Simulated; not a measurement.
# CoNbSi, PBE0: a self-consistent calculation at fixed positions

Program: an electronic-structure code (development build), plane waves with its own PAW datasets. The cell is a known structure type with other elements put in, at an estimated volume. It was generated, and needn't be a real material.

## Input

Lengths are in Å, energies in eV and positions fractional. Keys for the starting density, mixing and convergence are left out.

```yaml
crystal:
  lattice:
    - [0.0, 2.771982, 2.771982]
    - [2.771982, 0.0, 2.771982]
    - [2.771982, 2.771982, 0.0]
  atoms:
    - { symbol: Co, position: [0.5, 0.5, 0.5] }
    - { symbol: Nb, position: [0.0, 0.0, 0.0] }
    - { symbol: Si, position: [0.25, 0.25, 0.25] }
kpoints:
  mp_grid: { grid: [3, 3, 3], shift: [0, 0, 0] }
magnetization:
  spin_polarized: false
scf:
  occupations: { method: fermi_dirac }
hamiltonian:
  pseudopotentials: { kind: paw }
  xc: pbe0
basis:
  ecutwfc: 420
```

## Result

The hybrid ran on the mesh above. Its free energy and density were then corrected to a 6×6×6 mesh, by adding the change that a PBE run showed between the two meshes.

- Free energy: -10313.5090 eV per cell, -3437.8363 eV per atom (its zero depends on the PAW datasets)
- Valence electrons: 34
- k-points at the start of the run: 4
- Spin: not polarised

Electrons near each atom are the smooth valence density's integral over a sphere (radii in Å: Co 1.39, Nb 1.40, Si 1.40). The spheres may overlap, only waves up to 11 Å⁻¹ are summed, and the values aren't ionic charges.

| Atom | Electrons |
|---|---|
| Co 1 | 17.11 |
| Nb 2 | 11.56 |
| Si 3 | 4.36 |

Long-wave Fourier components of the smooth valence density, as the integral over the cell of the density times exp(-iG·r), in electrons:

| h k l | d, Å | Re | Im |
|---|---|---|---|
| 0 0 1 | 3.201 | -5.88 | -1.31 |
| 0 1 0 | 3.201 | -5.88 | -1.31 |
| 1 0 0 | 3.201 | -5.88 | -1.31 |
| 1 1 1 | 3.201 | -5.88 | 1.31 |
| 0 1 1 | 2.772 | 17.3 | 0.00 |
| 1 0 1 | 2.772 | 17.3 | 0.00 |
| 1 1 0 | 2.772 | 17.3 | 0.00 |
| 0 1 -1 | 1.960 | 12.9 | 0.00 |
| 1 0 -1 | 1.960 | 12.9 | 0.00 |
| 1 1 2 | 1.960 | 12.9 | 0.00 |
| 1 -1 0 | 1.960 | 12.9 | 0.00 |
| 1 2 1 | 1.960 | 12.9 | 0.00 |
| 2 1 1 | 1.960 | 12.9 | 0.00 |
| 0 1 2 | 1.672 | -5.51 | -0.24 |

This state isn't known to be the ground state. Spin polarisation was switched off, and a magnetic state may lie much lower.
